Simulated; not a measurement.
# Hg4S2O8, r2SCAN: a self-consistent calculation at fixed positions

Program: an electronic-structure code (development build), plane waves with its own PAW datasets. The cell is disordered. It was generated, and needn't be a real material.

## Input

Lengths are in Å, energies in eV and positions fractional. Keys for the starting density, mixing and convergence are left out.

```yaml
crystal:
  lattice:
    - [6.208697, 0.630062, -1.062039]
    - [0.068111, 5.850342, 1.050105]
    - [-1.104599, 1.457282, 7.671161]
  atoms:
    - { symbol: Hg, position: [0.401266, 0.533573, 0.581644] }
    - { symbol: Hg, position: [0.247271, 0.964887, 0.167709] }
    - { symbol: Hg, position: [0.828652, 0.101427, 0.679711] }
    - { symbol: Hg, position: [0.746324, 0.269923, 0.004527] }
    - { symbol: S, position: [0.689033, 0.766325, 0.009492] }
    - { symbol: S, position: [0.113679, 0.591962, 0.015998] }
    - { symbol: O, position: [0.297767, 0.913346, 0.671624] }
    - { symbol: O, position: [0.636345, 0.994921, 0.379934] }
    - { symbol: O, position: [0.380477, 0.111963, 0.854755] }
    - { symbol: O, position: [0.171658, 0.266847, 0.416103] }
    - { symbol: O, position: [0.100276, 0.347297, 0.828445] }
    - { symbol: O, position: [0.99918, 0.710044, 0.627706] }
    - { symbol: O, position: [0.800464, 0.391146, 0.314635] }
    - { symbol: O, position: [0.976026, 0.001315, 0.370629] }
kpoints:
  mp_grid: { grid: [3, 4, 3], shift: [0.0, 0.5, 0.0] }
magnetization:
  spin_polarized: false
scf:
  occupations: { method: fermi_dirac }
  lower_state_search: "off"
hamiltonian:
  pseudopotentials: { kind: paw }
  xc: r2scan
basis:
  ecutwfc: 500
```

## Result

- Free energy: -61631.7291 eV per cell, -4402.2664 eV per atom (its zero depends on the PAW datasets)
- Energy extrapolated to zero smearing: -61631.5395 eV per cell
- Valence electrons: 140
- k-points at the start of the run: 18
- Spin: not polarised

Electrons near each atom are the smooth valence density's integral over a sphere (radii in Å: Hg 1.40, S 1.32, O 0.95). The spheres may overlap, only waves up to 11 Å⁻¹ are summed, and the values aren't ionic charges.

| Atom | Electrons |
|---|---|
| Hg 1 | 18.27 |
| Hg 2 | 18.29 |
| Hg 3 | 18.22 |
| Hg 4 | 18.30 |
| S 5 | 4.78 |
| S 6 | 4.78 |
| O 7 | 5.15 |
| O 8 | 5.22 |
| O 9 | 5.25 |
| O 10 | 5.14 |
| O 11 | 5.25 |
| O 12 | 5.16 |
| O 13 | 5.19 |
| O 14 | 5.17 |

Long-wave Fourier components of the smooth valence density, as the integral over the cell of the density times exp(-iG·r), in electrons:

| h k l | d, Å | Re | Im |
|---|---|---|---|
| 0 0 1 | 6.961 | -2.17 | 10.6 |
| 1 0 0 | 5.951 | 6.29 | -0.36 |
| 1 0 -1 | 5.520 | 9.62 | 10.3 |
| 0 1 1 | 5.452 | 10.9 | -19.7 |
| 0 1 0 | 5.452 | 18.5 | -21.2 |
| 1 1 0 | 4.490 | 31.7 | -5.42 |
| 1 -1 -1 | 4.149 | -1.79 | -26.4 |
| 1 0 1 | 3.925 | -3.33 | 6.81 |
| 1 1 1 | 3.903 | -28.4 | -8.45 |
| 1 -1 0 | 3.672 | -13.5 | 7.27 |
| 1 1 -1 | 3.656 | 12.4 | -22.2 |
| 0 1 2 | 3.654 | -7.22 | -5.43 |
| 0 1 -1 | 3.653 | 0.81 | -1.40 |
| 1 0 -2 | 3.565 | 0.67 | 5.02 |

This state isn't known to be the ground state.
